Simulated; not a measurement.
# Bi2Cl4Cu2S2Pb, PBE: a self-consistent calculation at fixed positions

Program: an electronic-structure code (development build), plane waves with its own PAW datasets. The cell is a crystal's, with a point defect. It was generated, and needn't be a real material.

## Input

Lengths are in Å, energies in eV and positions fractional. Keys for the starting density, mixing and convergence are left out.

```yaml
crystal:
  lattice:
    - [4.147863, 0.002821, 0.011141]
    - [2.069387, -6.608899, -0.035345]
    - [-0.024133, -0.055021, -8.701854]
  atoms:
    - { symbol: Bi, position: [0.273043, 0.407895, 0.736505] }
    - { symbol: Bi, position: [0.694487, 0.610043, 0.247079] }
    - { symbol: Cl, position: [0.308298, 0.333914, 0.445459] }
    - { symbol: Cl, position: [0.630343, 0.690545, 0.936352] }
    - { symbol: Cl, position: [0.652651, 0.68731, 0.542365] }
    - { symbol: Cl, position: [0.303282, 0.306141, 0.031426] }
    - { symbol: Cu, position: [0.016247, 0.998137, 0.502772] }
    - { symbol: Cu, position: [0.989806, 0.964434, 0.02139] }
    - { symbol: S, position: [0.005511, 0.093627, 0.716152] }
    - { symbol: S, position: [0.091175, 0.8718, 0.258497] }
    - { symbol: Pb, position: [0.539401, 0.008736, 0.32341] }
kpoints:
  mp_grid: { grid: [5, 3, 2], shift: [0.0, 0.5, 0.5] }
magnetization:
  spin_polarized: false
scf:
  occupations: { method: fermi_dirac }
  lower_state_search: "off"
hamiltonian:
  pseudopotentials: { kind: paw }
  xc: pbe
basis:
  ecutwfc: 420
```

## Result

- Free energy: -56070.0525 eV per cell, -5097.2775 eV per atom (its zero depends on the PAW datasets)
- Energy extrapolated to zero smearing: -56069.9981 eV per cell
- Valence electrons: 122
- k-points at the start of the run: 15
- Spin: not polarised

Electrons near each atom are the smooth valence density's integral over a sphere (radii in Å: Bi 1.40, Cl 1.28, Cu 1.40, S 1.32, Pb 1.40). The spheres may overlap, only waves up to 11 Å⁻¹ are summed, and the values aren't ionic charges.

| Atom | Electrons |
|---|---|
| Bi 1 | 12.63 |
| Bi 2 | 12.85 |
| Cl 3 | 6.36 |
| Cl 4 | 6.17 |
| Cl 5 | 6.23 |
| Cl 6 | 6.20 |
| Cu 7 | 19.05 |
| Cu 8 | 18.25 |
| S 9 | 5.48 |
| S 10 | 5.91 |
| Pb 11 | 12.60 |

Long-wave Fourier components of the smooth valence density, as its integral over the cell times exp(-iG·r), in electrons:

| h k l | d, Å | Re | Im |
|---|---|---|---|
| 0 0 1 | 8.701 | -8.17 | -12.9 |
| 0 1 0 | 6.610 | 24.7 | 5.79 |
| 0 1 1 | 5.295 | 8.71 | -7.82 |
| 0 1 -1 | 5.232 | -18.4 | 16.0 |
| 0 0 2 | 4.351 | 14.0 | 1.85 |
| 1 0 0 | 3.959 | 15.7 | -2.36 |
| 1 1 0 | 3.956 | 10.4 | 2.55 |
| 0 1 2 | 3.655 | 28.8 | 3.66 |
| 1 0 -1 | 3.616 | -11.4 | -5.24 |
| 0 1 -2 | 3.613 | 29.7 | -0.26 |
| 1 1 -1 | 3.603 | 9.55 | -1.13 |
| 1 1 1 | 3.599 | -4.94 | 8.23 |
| 1 0 1 | 3.591 | 16.5 | 9.05 |
| 0 2 0 | 3.305 | 32.4 | 6.24 |

This state isn't known to be the ground state.
